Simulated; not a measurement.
# AuSe2, r2SCAN: a self-consistent calculation at fixed positions

Program: an electronic-structure code (development build), plane waves with its own PAW datasets. The system is an isolated atom, molecule or cluster in a periodic box.

## Input

Lengths are in Å, energies in eV and positions fractional. Keys for the starting density, mixing and convergence are left out.

```yaml
crystal:
  lattice:
    - [13.88386, 0.0, 0.0]
    - [0.0, 13.88386, 0.0]
    - [0.0, 0.0, 13.88386]
  atoms:
    - { symbol: Au, position: [0.5, 0.5, 0.5] }
    - { symbol: Se, position: [0.430641714, 0.622013535, 0.399363977] }
    - { symbol: Se, position: [0.567244503, 0.382220188, 0.610203051] }
kpoints:
  mp_grid: { grid: [1, 1, 1], shift: [0.0, 0.0, 0.0] }
magnetization:
  spin_polarized: true
scf:
  occupations: { method: gaussian, width: 0.0255 }
hamiltonian:
  pseudopotentials: { kind: paw }
  xc: r2scan
basis:
  ecutwfc: 500
```

## Result

- Free energy: -24116.4398 eV per cell, -8038.8133 eV per atom (its zero depends on the PAW datasets)
- Energy extrapolated to zero smearing: -24116.4398 eV per cell
- Valence electrons: 51
- k-points at the start of the run: 1
- Spin: collinear
- Total spin moment of the cell: about 1.0 μB

Electrons near each atom are the smooth valence density's integral over a sphere (radii in Å: Au 1.40, Se 1.40). The spheres may overlap, only waves up to 11 Å⁻¹ are summed, and the values aren't ionic charges. The spin moments are the program's own, from other spheres that don't overlap.

| Atom | Electrons | Spin moment, μB |
|---|---|---|
| Au 1 | 17.80 | 0.18 |
| Se 2 | 14.73 | 0.69 |
| Se 3 | 14.73 | -0.27 |

Long-wave Fourier components of the smooth valence density, as its integral over the cell times exp(-iG·r), in electrons:

| h k l | d, Å | Re | Im |
|---|---|---|---|
| 0 0 1 | 13.884 | -43.2 | 0.78 |
| 0 1 0 | 13.884 | -41.4 | 0.26 |
| 1 0 0 | 13.884 | -46.9 | -0.17 |
| 0 1 1 | 9.817 | 48.6 | -1.32 |
| 0 1 -1 | 9.817 | 22.8 | 0.14 |
| 1 0 1 | 9.817 | 32.2 | -0.38 |
| 1 0 -1 | 9.817 | 47.8 | 1.10 |
| 1 1 0 | 9.817 | 47.1 | -0.18 |
| 1 -1 0 | 9.817 | 29.7 | 0.18 |
| 1 1 1 | 8.016 | -45.9 | 1.06 |
| 1 1 -1 | 8.016 | -34.1 | -0.41 |
| 1 -1 1 | 8.016 | -9.56 | -0.03 |
| 1 -1 -1 | 8.016 | -43.6 | -1.28 |
| 0 0 2 | 6.942 | 24.4 | -0.48 |

This state isn't known to be the ground state.
